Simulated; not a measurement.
# NiSeBr4, PBE with spin-orbit coupling: a self-consistent calculation at fixed positions

Program: an electronic-structure code (development build), plane waves with its own PAW datasets. The cell is a crystal's, with a point defect. It was generated, and needn't be a real material.

## Input

Lengths are in Å, energies in eV and positions fractional. Keys for the starting density, mixing and convergence are left out.

```yaml
crystal:
  lattice:
    - [5.727094, 3.314863, -0.023993]
    - [-1.880911, 3.266156, 0.013723]
    - [1.87832, 1.113025, 6.169628]
  atoms:
    - { symbol: Ni, position: [0.018519, 0.98937, 0.018421], spin: 2, spin_axis: [0.287, 0.17007, 0.94271] }
    - { symbol: Se, position: [0.514584, 0.5216, 0.994106] }
    - { symbol: Br, position: [0.404318, 0.009072, 0.788481] }
    - { symbol: Br, position: [0.943556, 0.534424, 0.756618] }
    - { symbol: Br, position: [0.071482, 0.481534, 0.245587] }
    - { symbol: Br, position: [0.603173, 0.03493, 0.223113] }
kpoints:
  mp_grid: { grid: [3, 5, 3], shift: [0.0, 0.5, 0.5] }
magnetization:
  noncollinear: true
  spin_orbit: true
scf:
  occupations: { method: methfessel_paxton, width: 0.1514 }
hamiltonian:
  pseudopotentials: { kind: paw_fr }
  xc: pbe
basis:
  ecutwfc: 420
```

## Result

- Free energy: -22442.6610 eV per cell, -3740.4435 eV per atom (its zero depends on the PAW datasets)
- Energy extrapolated to zero smearing: -22442.6620 eV per cell
- Valence electrons: 62
- k-points at the start of the run: 45
- Spin: spinor wavefunctions
- Total spin moment of the cell: about (0.5, -0.7, 0.0) μB

Electrons near each atom are the smooth valence density's integral over a sphere (radii in Å: Ni 1.38, Se 1.40, Br 1.40). The spheres may overlap, only waves up to 11 Å⁻¹ are summed, and the values aren't ionic charges. The spin moments are the program's own, under a smooth weight round each atom that overlaps its neighbours', so an atom can show some of a neighbour's spin and they needn't add up to the total.

| Atom | Electrons | Spin moment (x, y, z), μB |
|---|---|---|
| Ni 1 | 17.29 | 0.71, -0.89, 0.04 |
| Se 2 | 14.87 | -0.15, 0.19, -0.01 |
| Br 3 | 6.12 | 0.01, -0.02, 0.00 |
| Br 4 | 6.03 | -0.01, 0.02, 0.00 |
| Br 5 | 6.09 | 0.01, -0.01, 0.00 |
| Br 6 | 6.08 | 0.01, -0.02, 0.00 |

Long-wave Fourier components of the smooth valence density, as its integral over the cell times exp(-iG·r), in electrons:

| h k l | d, Å | Re | Im |
|---|---|---|---|
| 1 0 0 | 6.246 | 3.66 | -0.90 |
| 0 0 1 | 6.177 | 33.4 | -1.49 |
| 1 0 1 | 5.367 | 2.45 | -3.01 |
| 1 0 -1 | 3.808 | 0.34 | 1.31 |
| 0 1 0 | 3.769 | 2.60 | 1.96 |
| 2 0 1 | 3.253 | 14.3 | -5.52 |
| 0 1 1 | 3.228 | 2.22 | 0.37 |
| 1 -1 0 | 3.228 | 14.1 | -2.70 |
| 1 1 0 | 3.227 | 13.9 | -1.84 |
| 1 0 2 | 3.224 | 2.04 | -4.83 |
| 0 1 -1 | 3.207 | 5.27 | 4.24 |
| 2 0 0 | 3.123 | 30.3 | -5.65 |
| 1 1 1 | 3.093 | 28.3 | -5.01 |
| 0 0 2 | 3.089 | 12.9 | -1.88 |

This state isn't known to be the ground state.
